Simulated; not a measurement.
# Zr4Cu2S8, PBE: a self-consistent calculation at fixed positions

Program: an electronic-structure code (development build), plane waves with its own PAW datasets. The cell is disordered. It was generated, and needn't be a real material.

## Input

Lengths are in Å, energies in eV and positions fractional. Keys for the starting density, mixing and convergence are left out.

```yaml
crystal:
  lattice:
    - [6.452543, -0.012884, -1.264653]
    - [0.729173, 6.985833, -0.405123]
    - [-0.241467, 1.32911, 6.974483]
  atoms:
    - { symbol: Zr, position: [0.077187, 0.019016, 0.119958] }
    - { symbol: Zr, position: [0.962625, 0.576653, 0.993185] }
    - { symbol: Zr, position: [0.359768, 0.702426, 0.792059] }
    - { symbol: Zr, position: [0.8622, 0.397711, 0.542404] }
    - { symbol: Cu, position: [0.239797, 0.096943, 0.541357] }
    - { symbol: Cu, position: [0.30772, 0.272783, 0.884645] }
    - { symbol: S, position: [0.608187, 0.448544, 0.14044] }
    - { symbol: S, position: [0.457053, 0.683321, 0.323835] }
    - { symbol: S, position: [0.422716, 0.403614, 0.553178] }
    - { symbol: S, position: [0.704007, 0.275351, 0.882228] }
    - { symbol: S, position: [0.546959, 0.135043, 0.300322] }
    - { symbol: S, position: [0.112069, 0.664445, 0.392631] }
    - { symbol: S, position: [0.748505, 0.834539, 0.247946] }
    - { symbol: S, position: [0.696473, 0.944775, 0.797375] }
kpoints:
  mp_grid: { grid: [3, 3, 3], shift: [0.5, 0.0, 0.0] }
magnetization:
  spin_polarized: false
scf:
  occupations: { method: fermi_dirac }
  lower_state_search: "off"
hamiltonian:
  pseudopotentials: { kind: paw }
  xc: pbe
basis:
  ecutwfc: 420
```

## Result

- Free energy: -37198.5907 eV per cell, -2657.0422 eV per atom (its zero depends on the PAW datasets)
- Energy extrapolated to zero smearing: -37198.3950 eV per cell
- Valence electrons: 134
- k-points at the start of the run: 14
- Spin: not polarised

Electrons near each atom are the smooth valence density's integral over a sphere (radii in Å: Zr 1.40, Cu 1.40, S 1.32). The spheres may overlap, only waves up to 11 Å⁻¹ are summed, and the values aren't ionic charges.

| Atom | Electrons |
|---|---|
| Zr 1 | 9.68 |
| Zr 2 | 9.71 |
| Zr 3 | 9.67 |
| Zr 4 | 9.66 |
| Cu 5 | 18.18 |
| Cu 6 | 18.22 |
| S 7 | 5.24 |
| S 8 | 5.22 |
| S 9 | 5.26 |
| S 10 | 5.27 |
| S 11 | 5.08 |
| S 12 | 5.28 |
| S 13 | 5.19 |
| S 14 | 5.12 |

Long-wave Fourier components of the smooth valence density, as its integral over the cell times exp(-iG·r), in electrons:

| h k l | d, Å | Re | Im |
|---|---|---|---|
| 0 1 0 | 6.907 | -1.52 | -19.1 |
| 0 0 1 | 6.842 | 2.40 | 10.9 |
| 1 0 0 | 6.344 | -3.73 | -24.5 |
| 1 0 -1 | 5.333 | -13.1 | 13.7 |
| 0 1 1 | 5.289 | 6.51 | -2.78 |
| 1 1 0 | 5.047 | -11.9 | -7.67 |
| 0 1 -1 | 4.523 | -21.2 | 7.19 |
| 1 -1 0 | 4.370 | 15.1 | -18.7 |
| 1 -1 -1 | 4.222 | 10.9 | 3.43 |
| 1 1 -1 | 4.221 | -1.24 | 28.7 |
| 1 0 1 | 4.179 | 16.8 | -1.89 |
| 1 1 1 | 3.919 | -1.78 | 9.86 |
| 0 2 0 | 3.454 | -5.15 | -12.1 |
| 0 0 2 | 3.421 | 15.0 | 8.78 |

This state isn't known to be the ground state.
